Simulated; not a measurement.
# WCu2S4Ge2Fe4O8, PBE: a self-consistent calculation at fixed positions

Program: an electronic-structure code (development build), plane waves with its own PAW datasets. The cell is a stack of two films. It was generated, and needn't be a real material.

## Input

Lengths are in Å, energies in eV and positions fractional. Keys for the starting density, mixing and convergence are left out.

```yaml
crystal:
  lattice:
    - [5.663852, -0.034344, -0.046404]
    - [2.864708, -5.405369, -0.003533]
    - [-0.084338, -0.037451, 10.191724]
  atoms:
    - { symbol: W, position: [0.10821, 0.714632, 0.267465], spin: 1.0 }
    - { symbol: Cu, position: [0.003583, 0.931155, 0.040599], spin: 1.0 }
    - { symbol: Cu, position: [0.624908, 0.703182, 0.264513], spin: 1.0 }
    - { symbol: S, position: [0.515194, 0.412063, 0.325894] }
    - { symbol: S, position: [0.846413, 0.771675, 0.431454] }
    - { symbol: S, position: [0.927818, 0.617567, 0.09084] }
    - { symbol: S, position: [0.204329, 0.993665, 0.210913] }
    - { symbol: Ge, position: [0.592204, 0.636228, 0.736338] }
    - { symbol: Ge, position: [0.263636, 0.309853, 0.842399] }
    - { symbol: Fe, position: [0.945164, 0.969591, 0.774043], spin: -4.0 }
    - { symbol: Fe, position: [0.601635, 0.141316, 0.549331], spin: -4.0 }
    - { symbol: Fe, position: [0.105617, 0.630187, 0.552686], spin: -4.0 }
    - { symbol: Fe, position: [0.095695, 0.151509, 0.551249], spin: -4.0 }
    - { symbol: O, position: [0.599714, 0.643736, 0.891881] }
    - { symbol: O, position: [0.605158, 0.128568, 0.905201] }
    - { symbol: O, position: [0.76867, 0.314885, 0.670223] }
    - { symbol: O, position: [0.109841, 0.124027, 0.891406] }
    - { symbol: O, position: [0.270763, 0.804033, 0.6608] }
    - { symbol: O, position: [0.272277, 0.295286, 0.676834] }
    - { symbol: O, position: [0.762883, 0.786355, 0.663965] }
    - { symbol: O, position: [0.107993, 0.623433, 0.898345] }
kpoints:
  mp_grid: { grid: [4, 4, 2], shift: [0.0, 0.0, 0.0] }
magnetization:
  spin_polarized: true
scf:
  occupations: { method: fermi_dirac }
hamiltonian:
  pseudopotentials: { kind: paw }
  xc: pbe
basis:
  ecutwfc: 420
```

## Result

- Free energy: -58284.6083 eV per cell, -2775.4575 eV per atom (its zero depends on the PAW datasets)
- Energy extrapolated to zero smearing: -58284.4391 eV per cell
- Valence electrons: 216
- k-points at the start of the run: 20
- Spin: collinear

Electrons near each atom are the smooth valence density's integral over a sphere (radii in Å: W 1.40, Cu 1.40, S 1.32, Ge 1.40, Fe 1.40, O 0.95). The spheres may overlap, only waves up to 11 Å⁻¹ are summed, and the values aren't ionic charges. The spin moments are the program's own, from other spheres that don't overlap.

| Atom | Electrons | Spin moment, μB |
|---|---|---|
| W 1 | 13.13 | 0.02 |
| Cu 2 | 18.71 | -0.02 |
| Cu 3 | 18.91 | -0.03 |
| S 4 | 5.46 | -0.06 |
| S 5 | 6.58 | -0.02 |
| S 6 | 5.42 | -0.02 |
| S 7 | 5.71 | -0.02 |
| Ge 8 | 15.23 | -0.01 |
| Ge 9 | 14.76 | -0.01 |
| Fe 10 | 15.49 | -3.45 |
| Fe 11 | 15.37 | -3.02 |
| Fe 12 | 16.38 | -2.17 |
| Fe 13 | 15.23 | -3.13 |
| O 14 | 5.75 | -0.08 |
| O 15 | 5.59 | -0.16 |
| O 16 | 5.70 | -0.19 |
| O 17 | 5.67 | -0.15 |
| O 18 | 5.78 | -0.16 |
| O 19 | 5.81 | -0.15 |
| O 20 | 5.74 | -0.18 |
| O 21 | 5.65 | -0.07 |

Long-wave Fourier components of the smooth valence density, as its integral over the cell times exp(-iG·r), in electrons:

| h k l | d, Å | Re | Im |
|---|---|---|---|
| 0 0 1 | 10.191 | -14.8 | 37.1 |
| 0 1 0 | 5.388 | 14.6 | 29.1 |
| 0 0 2 | 5.095 | -15.6 | -11.4 |
| 1 1 0 | 5.038 | 10.5 | 16.6 |
| 1 0 0 | 4.988 | 29.0 | -2.22 |
| 0 1 1 | 4.778 | 39.6 | 15.7 |
| 0 1 -1 | 4.748 | -21.6 | 0.67 |
| 1 1 -1 | 4.537 | 16.7 | -5.00 |
| 1 0 -1 | 4.512 | 5.08 | -6.88 |
| 1 1 1 | 4.497 | 3.82 | -2.35 |
| 1 0 1 | 4.448 | 16.7 | 2.25 |
| 0 1 2 | 3.716 | 23.3 | -39.3 |
| 0 1 -2 | 3.688 | 16.3 | -16.0 |
| 1 1 -2 | 3.603 | 2.79 | 38.4 |

This state isn't known to be the ground state.
